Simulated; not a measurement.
# O2Cl2Ti2, PBE0: a self-consistent calculation at fixed positions

Program: an electronic-structure code (development build), plane waves with its own PAW datasets. The cell is strained, with displaced atoms. It was generated, and needn't be a real material.

## Input

Lengths are in Å, energies in eV and positions fractional. Keys for the starting density, mixing and convergence are left out.

```yaml
crystal:
  lattice:
    - [3.938355, -0.047211, 0.122035]
    - [-0.041911, 3.30643, -0.093545]
    - [0.259317, -0.223912, 8.288944]
  atoms:
    - { symbol: O, position: [0.745475, 0.753326, 0.946243] }
    - { symbol: O, position: [0.252721, 0.245562, 0.055019] }
    - { symbol: Cl, position: [0.257374, 0.246122, 0.667562] }
    - { symbol: Cl, position: [0.750858, 0.754503, 0.333794] }
    - { symbol: Ti, position: [0.247131, 0.750939, 0.883765] }
    - { symbol: Ti, position: [0.750697, 0.256791, 0.121897] }
kpoints:
  mp_grid: { grid: [3, 4, 1], shift: [0, 0, 0] }
magnetization:
  spin_polarized: false
scf:
  occupations: { method: fermi_dirac, width: 0.0628 }
hamiltonian:
  pseudopotentials: { kind: paw }
  xc: pbe0
basis:
  ecutwfc: 420
```

## Result

The hybrid ran on the mesh above. Its free energy and density were then corrected to a 5×5×2 mesh, by adding the change that a PBE run showed between the two meshes.

- Free energy: -8302.1259 eV per cell, -1383.6877 eV per atom (its zero depends on the PAW datasets)
- Valence electrons: 50
- k-points at the start of the run: 7
- Spin: not polarised

Electrons near each atom are the smooth valence density's integral over a sphere (radii in Å: O 0.95, Cl 1.28, Ti 1.40). The spheres may overlap, only waves up to 11 Å⁻¹ are summed, and the values aren't ionic charges.

| Atom | Electrons |
|---|---|
| O 1 | 5.75 |
| O 2 | 5.75 |
| Cl 3 | 6.27 |
| Cl 4 | 6.29 |
| Ti 5 | 11.04 |
| Ti 6 | 11.03 |

Long-wave Fourier components of the smooth valence density, as its integral over the cell times exp(-iG·r), in electrons:

| h k l | d, Å | Re | Im |
|---|---|---|---|
| 0 0 1 | 8.268 | 20.6 | -0.29 |
| 0 0 2 | 4.134 | 4.47 | -0.09 |
| 1 0 0 | 3.932 | -0.19 | 0.02 |
| 1 0 1 | 3.638 | 15.4 | -0.36 |
| 1 0 -1 | 3.469 | -14.8 | -0.06 |
| 0 1 0 | 3.302 | 0.14 | 0.01 |
| 0 1 -1 | 3.125 | 6.51 | -0.05 |
| 0 1 1 | 3.011 | -6.60 | 0.38 |
| 1 0 2 | 2.940 | 2.54 | -0.21 |
| 1 0 -2 | 2.766 | -2.83 | -0.59 |
| 0 0 3 | 2.756 | 2.30 | 0.31 |
| 0 1 -2 | 2.651 | 23.1 | 0.24 |
| 1 -1 0 | 2.557 | 0.81 | -0.50 |
| 0 1 2 | 2.514 | -21.5 | 0.80 |

A later search on this cell and these settings reached a state 28 meV per atom lower, so the state above isn't the ground state.
